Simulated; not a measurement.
# Zn4Os2O8, a composed functional: a self-consistent calculation at fixed positions

Program: an electronic-structure code (development build), plane waves with its own PAW datasets. The cell is a known structure type with other elements put in, at an estimated volume. It was generated, and needn't be a real material.

## Input

Lengths are in Å, energies in eV and positions fractional. Keys for the starting density, mixing and convergence are left out.

```yaml
crystal:
  lattice:
    - [0.0, 4.29904601, 4.29904601]
    - [4.29904601, 0.0, 4.29904601]
    - [4.29904601, 4.29904601, 0.0]
  atoms:
    - { symbol: Zn, position: [0.5, 0.5, 0.5] }
    - { symbol: Zn, position: [0.0, 0.5, 0.5] }
    - { symbol: Zn, position: [0.5, 0.5, 0.0] }
    - { symbol: Zn, position: [0.5, 0.0, 0.5] }
    - { symbol: Os, position: [0.875, 0.875, 0.875] }
    - { symbol: Os, position: [0.125, 0.125, 0.125] }
    - { symbol: O, position: [0.25, 0.25, 0.25] }
    - { symbol: O, position: [0.25, 0.75, 0.75] }
    - { symbol: O, position: [0.25, 0.25, 0.75] }
    - { symbol: O, position: [0.75, 0.25, 0.75] }
    - { symbol: O, position: [0.75, 0.25, 0.25] }
    - { symbol: O, position: [0.75, 0.75, 0.75] }
    - { symbol: O, position: [0.25, 0.75, 0.25] }
    - { symbol: O, position: [0.75, 0.75, 0.25] }
kpoints:
  mp_grid: { grid: [4, 4, 4], shift: [0.0, 0.0, 0.0] }
magnetization:
  spin_polarized: false
scf:
  occupations: { method: fermi_dirac }
  lower_state_search: "off"
hamiltonian:
  pseudopotentials: { kind: paw }
  xc:
    exchange: { pbe: { weight: 1.0, kappa: 0.592, mu: 0.1022 } }
    correlation: pbesol
basis:
  ecutwfc: 420
```

## Result

- Free energy: -39968.1666 eV per cell, -2854.8690 eV per atom (its zero depends on the PAW datasets)
- Energy extrapolated to zero smearing: -39968.0194 eV per cell
- Valence electrons: 128
- k-points at the start of the run: 8
- Spin: not polarised

Electrons near each atom are the smooth valence density's integral over a sphere (radii in Å: Zn 1.40, Os 1.40, O 0.95). The spheres may overlap, only waves up to 11 Å⁻¹ are summed, and the values aren't ionic charges.

| Atom | Electrons |
|---|---|
| Zn 1 | 11.43 |
| Zn 2 | 11.43 |
| Zn 3 | 11.43 |
| Zn 4 | 11.43 |
| Os 5 | 15.79 |
| Os 6 | 15.79 |
| O 7 | 5.72 |
| O 8 | 5.72 |
| O 9 | 5.72 |
| O 10 | 5.72 |
| O 11 | 5.72 |
| O 12 | 5.72 |
| O 13 | 5.72 |
| O 14 | 5.72 |

Long-wave Fourier components of the smooth valence density, as its integral over the cell times exp(-iG·r), in electrons:

| h k l | d, Å | Re | Im |
|---|---|---|---|
| 0 0 1 | 4.964 | -2.70 | 0.00 |
| 0 1 0 | 4.964 | -2.70 | 0.00 |
| 1 0 0 | 4.964 | -2.70 | 0.00 |
| 1 1 1 | 4.964 | 2.70 | 0.00 |
| 0 1 -1 | 3.040 | 18.0 | 0.00 |
| 1 0 -1 | 3.040 | 18.0 | 0.00 |
| 1 1 2 | 3.040 | -18.0 | 0.00 |
| 1 -1 0 | 3.040 | 18.0 | 0.00 |
| 1 2 1 | 3.040 | -18.0 | 0.00 |
| 2 1 1 | 3.040 | -18.0 | 0.00 |
| 0 1 2 | 2.592 | -26.4 | 0.00 |
| 0 2 1 | 2.592 | -26.4 | 0.00 |
| 1 0 2 | 2.592 | -26.4 | 0.00 |
| 1 1 -1 | 2.592 | 26.4 | 0.00 |

This state isn't known to be the ground state.
